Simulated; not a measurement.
# O2, a composed functional: a self-consistent calculation at fixed positions

Program: an electronic-structure code (development build), plane waves with its own PAW datasets. The system is an isolated atom, molecule or cluster in a periodic box.

## Input

Lengths are in Å, energies in eV and positions fractional. Keys for the starting density, mixing and convergence are left out.

```yaml
crystal:
  lattice:
    - [13.255027, 0.0, 0.0]
    - [0.0, 11.951258, 0.0]
    - [0.0, 0.0, 10.922294]
  atoms:
    - { symbol: O, position: [0.273286, 0.967675, 0.285657] }
    - { symbol: O, position: [0.370627, 0.925573, 0.342856] }
kpoints:
  mp_grid: { grid: [1, 1, 1], shift: [0.0, 0.0, 0.0] }
magnetization:
  spin_polarized: false
scf:
  occupations: { method: fermi_dirac, width: 0.1106 }
  lower_state_search: "off"
hamiltonian:
  pseudopotentials: { kind: paw }
  xc: { exchange: rpw86, correlation: pbe }
basis:
  ecutwfc: 420
```

## Result

- Free energy: -1138.9790 eV per cell, -569.4895 eV per atom (its zero depends on the PAW datasets)
- Energy extrapolated to zero smearing: -1138.8257 eV per cell
- Valence electrons: 12
- k-points at the start of the run: 1
- Spin: not polarised

Electrons near each atom are the smooth valence density's integral over a sphere (radii in Å: O 0.95). The spheres may overlap, only waves up to 11 Å⁻¹ are summed, and the values aren't ionic charges.

| Atom | Electrons |
|---|---|
| O 1 | 5.24 |
| O 2 | 5.24 |

Long-wave Fourier components of the smooth valence density, as its integral over the cell times exp(-iG·r), in electrons:

| h k l | d, Å | Re | Im |
|---|---|---|---|
| 1 0 0 | 13.255 | -4.90 | -10.1 |
| 0 1 0 | 11.951 | 11.0 | 3.82 |
| 0 0 1 | 10.922 | -4.50 | -10.5 |
| 1 1 0 | 8.876 | -1.32 | -11.2 |
| 1 -1 0 | 8.876 | -7.37 | -7.34 |
| 1 0 1 | 8.429 | -6.63 | 7.64 |
| 1 0 -1 | 8.429 | 11.3 | -0.55 |
| 0 1 1 | 8.062 | -0.78 | -11.3 |
| 0 1 -1 | 8.062 | -7.29 | 8.00 |
| 1 1 1 | 6.888 | -9.07 | 5.20 |
| 1 1 -1 | 6.888 | 10.7 | 3.15 |
| 1 -1 1 | 6.888 | -3.37 | 8.46 |
| 1 -1 -1 | 6.888 | 9.99 | -4.03 |
| 2 0 0 | 6.628 | -5.62 | 7.14 |

This state isn't known to be the ground state.
